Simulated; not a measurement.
# BaGaBeSn, a composed functional: a self-consistent calculation at fixed positions

Program: an electronic-structure code (development build), plane waves with its own PAW datasets. The cell is a known structure type with other elements put in, at an estimated volume. It was generated, and needn't be a real material.

## Input

Lengths are in Å, energies in eV and positions fractional. Keys for the starting density, mixing and convergence are left out.

```yaml
crystal:
  lattice:
    - [4.568804, 0.0, 0.0]
    - [-2.284402, 3.9567, 0.0]
    - [0.0, 0.0, 5.309393]
  atoms:
    - { symbol: Ba, position: [0.0, 0.0, 0.0] }
    - { symbol: Ga, position: [0.6667, 0.3333, 0.5509] }
    - { symbol: Be, position: [0.6667, 0.3333, 0.8737] }
    - { symbol: Sn, position: [0.3333, 0.6667, 0.4424] }
kpoints:
  mp_grid: { grid: [5, 5, 4], shift: [0.0, 0.0, 0.5] }
magnetization:
  spin_polarized: false
scf:
  occupations: { method: fermi_dirac }
  lower_state_search: "off"
hamiltonian:
  pseudopotentials: { kind: paw }
  xc:
    exchange: { pbe: { weight: 1.0, kappa: 1.218, mu: 0.2257 } }
    correlation: { pbe: { weight: 1.0, beta: 0.0478 } }
basis:
  ecutwfc: 420
```

## Result

- Free energy: -15902.2179 eV per cell, -3975.5545 eV per atom (its zero depends on the PAW datasets)
- Energy extrapolated to zero smearing: -15902.1815 eV per cell
- Valence electrons: 39
- k-points at the start of the run: 30
- Spin: not polarised

Electrons near each atom are the smooth valence density's integral over a sphere (radii in Å: Ba 1.40, Ga 1.40, Be 1.31, Sn 1.40). The spheres may overlap, only waves up to 11 Å⁻¹ are summed, and the values aren't ionic charges.

| Atom | Electrons |
|---|---|
| Ba 1 | 7.47 |
| Ga 2 | 12.39 |
| Be 3 | 2.55 |
| Sn 4 | 12.29 |

Long-wave Fourier components of the smooth valence density, as its integral over the cell times exp(-iG·r), in electrons:

| h k l | d, Å | Re | Im |
|---|---|---|---|
| 0 0 1 | 5.309 | -13.7 | 0.50 |
| 1 -1 0 | 3.957 | -5.62 | -1.26 |
| 1 0 0 | 3.957 | -5.61 | 1.26 |
| 0 1 0 | 3.957 | -5.61 | -1.26 |
| 1 -1 1 | 3.173 | 17.6 | 0.17 |
| 1 -1 -1 | 3.173 | 6.33 | 0.58 |
| 1 0 1 | 3.173 | 6.32 | -0.58 |
| 1 0 -1 | 3.173 | 17.6 | -0.17 |
| 0 1 1 | 3.173 | 17.6 | 0.17 |
| 0 1 -1 | 3.173 | 6.32 | 0.58 |
| 0 0 2 | 2.655 | 14.6 | 0.02 |
| 2 -1 0 | 2.284 | 15.7 | 0.00 |
| 1 -2 0 | 2.284 | 15.7 | 0.00 |
| 1 1 0 | 2.284 | 15.7 | 0.00 |

This state isn't known to be the ground state.
